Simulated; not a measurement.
# GePdLa, PBE +U with spin-orbit coupling: a self-consistent calculation at fixed positions

Program: an electronic-structure code (development build), plane waves with its own PAW datasets. The cell is a crystal's, with a point defect. It was generated, and needn't be a real material.

## Input

Lengths are in Å, energies in eV and positions fractional. Keys for the starting density, mixing and convergence are left out.

```yaml
crystal:
  lattice:
    - [0.001865, 3.320266, 3.358408]
    - [3.331812, 0.014677, 3.345596]
    - [3.330057, 3.305698, 0.016433]
  atoms:
    - { symbol: Ge, position: [0.968642, 0.977048, 0.024715] }
    - { symbol: Pd, position: [0.721566, 0.737912, 0.763111], spin: 1, spin_axis: [0.70969, 0.7045, 0.0035] }
    - { symbol: La, position: [0.518895, 0.476929, 0.499212] }
kpoints:
  mp_grid: { grid: [5, 5, 5], shift: [0.0, 0.5, 0.5] }
magnetization:
  noncollinear: true
  spin_orbit: true
scf:
  occupations: { method: fermi_dirac, width: 0.1098 }
hamiltonian:
  pseudopotentials: { kind: paw_fr }
  xc: pbe
  hubbard:
    projectors: all-electron-ortho-atomic
    sites: [{ species: Pd, l: d, u: 1.81, j: 0.79 }]
basis:
  ecutwfc: 420
```

## Result

- Free energy: -17527.1204 eV per cell, -5842.3735 eV per atom (its zero depends on the PAW datasets)
- Energy extrapolated to zero smearing: -17527.0466 eV per cell
- Valence electrons: 43
- k-points at the start of the run: 125
- Spin: spinor wavefunctions, with every site's spin moment under 0.01 μB

Electrons near each atom are the smooth valence density's integral over a sphere (radii in Å: Ge 1.40, Pd 1.40, La 1.40). The spheres may overlap, only waves up to 11 Å⁻¹ are summed, and the values aren't ionic charges.

| Atom | Electrons |
|---|---|
| Ge 1 | 12.80 |
| Pd 2 | 17.39 |
| La 3 | 8.29 |

Eigenvalues of the Hubbard occupation matrices (spin and orbital together):

- Pd 2 4d: 0.91 0.91 0.92 0.92 0.92 0.92 0.93 0.93 0.94 0.94

Long-wave Fourier components of the smooth valence density, as the integral over the cell of the density times exp(-iG·r), in electrons:

| h k l | d, Å | Re | Im |
|---|---|---|---|
| 1 1 1 | 3.854 | 7.44 | -11.7 |
| 1 0 0 | 3.851 | 2.62 | 16.4 |
| 0 1 0 | 3.831 | 4.18 | 14.4 |
| 0 0 1 | 3.828 | 6.27 | 12.0 |
| 1 1 0 | 3.344 | 2.17 | 0.38 |
| 0 1 1 | 3.330 | 2.29 | 0.67 |
| 1 0 1 | 3.305 | 2.34 | -1.30 |
| 2 1 1 | 2.361 | 18.7 | 6.03 |
| 1 2 1 | 2.361 | 19.1 | 5.35 |
| 1 0 -1 | 2.358 | 19.0 | 4.92 |
| 1 1 2 | 2.346 | 19.6 | 1.16 |
| 1 -1 0 | 2.346 | 19.6 | 0.76 |
| 0 1 -1 | 2.341 | 19.1 | 4.18 |
| 2 2 1 | 2.019 | 1.74 | 10.4 |

This state isn't known to be the ground state.
